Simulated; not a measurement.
# P2K4Be, PBE: a self-consistent calculation at fixed positions

Program: an electronic-structure code (development build), plane waves with its own PAW datasets. The cell is strained, with displaced atoms. It was generated, and needn't be a real material.

## Input

Lengths are in Å, energies in eV and positions fractional. Keys for the starting density, mixing and convergence are left out.

```yaml
crystal:
  lattice:
    - [5.519811, 0.073657, 0.054224]
    - [-2.696116, 4.633918, 0.082902]
    - [0.038765, -2.923385, 8.265115]
  atoms:
    - { symbol: P, position: [0.05864, 0.15477, 0.235969] }
    - { symbol: P, position: [0.911665, 0.850009, 0.769177] }
    - { symbol: K, position: [0.355284, 0.723201, 0.116583] }
    - { symbol: K, position: [0.653716, 0.286716, 0.872075] }
    - { symbol: K, position: [0.220016, 0.429001, 0.613936] }
    - { symbol: K, position: [0.817272, 0.587793, 0.380309] }
    - { symbol: Be, position: [0.013619, 0.010076, 0.001686] }
kpoints:
  mp_grid: { grid: [4, 4, 2], shift: [0.0, 0.0, 0.0] }
magnetization:
  spin_polarized: false
scf:
  occupations: { method: fermi_dirac }
  lower_state_search: "off"
hamiltonian:
  pseudopotentials: { kind: paw }
  xc: pbe
basis:
  ecutwfc: 420
```

## Result

- Free energy: -7757.7898 eV per cell, -1108.2557 eV per atom (its zero depends on the PAW datasets)
- Energy extrapolated to zero smearing: -7757.7895 eV per cell
- Valence electrons: 48
- k-points at the start of the run: 20
- Spin: not polarised

Electrons near each atom are the smooth valence density's integral over a sphere (radii in Å: P 1.39, K 1.40, Be 1.31). The spheres may overlap, only waves up to 11 Å⁻¹ are summed, and the values aren't ionic charges.

| Atom | Electrons |
|---|---|
| P 1 | 4.51 |
| P 2 | 4.51 |
| K 3 | 7.86 |
| K 4 | 7.87 |
| K 5 | 7.85 |
| K 6 | 7.85 |
| Be 7 | 2.30 |

Long-wave Fourier components of the smooth valence density, as its integral over the cell times exp(-iG·r), in electrons:

| h k l | d, Å | Re | Im |
|---|---|---|---|
| 0 0 1 | 8.331 | 2.33 | 0.16 |
| 1 0 0 | 4.754 | 3.79 | 0.26 |
| 1 -1 0 | 4.621 | 1.00 | 0.47 |
| 0 1 -1 | 4.549 | 0.81 | 0.37 |
| 0 1 0 | 4.438 | -9.09 | 0.56 |
| 1 0 -1 | 4.426 | -4.75 | 1.73 |
| 1 -1 1 | 4.385 | -5.18 | 0.82 |
| 0 0 2 | 4.165 | -3.68 | 0.27 |
| 1 0 1 | 3.885 | -8.16 | -0.81 |
| 1 -1 -1 | 3.767 | -7.11 | -0.38 |
| 0 1 -2 | 3.659 | -8.34 | 0.72 |
| 0 1 1 | 3.492 | 14.3 | -0.29 |
| 1 -1 2 | 3.410 | 16.4 | 0.00 |
| 1 0 -2 | 3.397 | 16.7 | -3.01 |

This state isn't known to be the ground state.
